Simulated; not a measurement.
# F2S2Pr2, r2SCAN: a self-consistent calculation at fixed positions

Program: an electronic-structure code (development build), plane waves with its own PAW datasets. The cell is strained, with displaced atoms. It was generated, and needn't be a real material.

## Input

Lengths are in Å, energies in eV and positions fractional. Keys for the starting density, mixing and convergence are left out.

```yaml
crystal:
  lattice:
    - [3.956089, 0.005025, 0.010761]
    - [0.005025, 3.957299, -0.005485]
    - [0.018811, -0.009588, 6.922313]
  atoms:
    - { symbol: F, position: [0.743928, 0.258685, 0.000317] }
    - { symbol: F, position: [0.264883, 0.744884, 0.999185] }
    - { symbol: S, position: [0.239753, 0.244727, 0.655117] }
    - { symbol: S, position: [0.743339, 0.745089, 0.351716] }
    - { symbol: Pr, position: [0.262169, 0.241403, 0.23201] }
    - { symbol: Pr, position: [0.755105, 0.74545, 0.776574] }
kpoints:
  mp_grid: { grid: [5, 5, 3], shift: [0.0, 0.5, 0.0] }
magnetization:
  spin_polarized: false
scf:
  occupations: { method: fermi_dirac }
  lower_state_search: standard
hamiltonian:
  pseudopotentials: { kind: paw }
  xc: r2scan
basis:
  ecutwfc: 500
```

## Result

- Free energy: -17339.7348 eV per cell, -2889.9558 eV per atom (its zero depends on the PAW datasets)
- Energy extrapolated to zero smearing: -17339.3754 eV per cell
- Valence electrons: 52
- k-points at the start of the run: 38
- Spin: not polarised

Electrons near each atom are the smooth valence density's integral over a sphere (radii in Å: F 0.96, S 1.32, Pr 1.40). The spheres may overlap, only waves up to 11 Å⁻¹ are summed, and the values aren't ionic charges.

| Atom | Electrons |
|---|---|
| F 1 | 6.76 |
| F 2 | 6.76 |
| S 3 | 5.44 |
| S 4 | 5.43 |
| Pr 5 | 10.29 |
| Pr 6 | 10.29 |

Long-wave Fourier components of the smooth valence density, as its integral over the cell times exp(-iG·r), in electrons:

| h k l | d, Å | Re | Im |
|---|---|---|---|
| 0 0 1 | 6.922 | 10.3 | 0.08 |
| 0 1 0 | 3.957 | -0.33 | 0.01 |
| 1 0 0 | 3.956 | -1.06 | 0.04 |
| 0 0 2 | 3.461 | -3.36 | 0.83 |
| 1 0 1 | 3.443 | -8.45 | 1.28 |
| 0 1 -1 | 3.440 | 7.19 | 0.61 |
| 0 1 1 | 3.431 | -8.18 | -0.12 |
| 1 0 -1 | 3.427 | 6.75 | -0.75 |
| 1 1 0 | 2.801 | -4.23 | -0.69 |
| 1 -1 0 | 2.794 | 4.21 | -0.68 |
| 1 0 2 | 2.612 | -6.70 | 0.21 |
| 0 1 -2 | 2.609 | 5.77 | 0.51 |
| 0 1 2 | 2.602 | -6.86 | 0.08 |
| 1 1 1 | 2.599 | 11.3 | -0.18 |

This state isn't known to be the ground state.
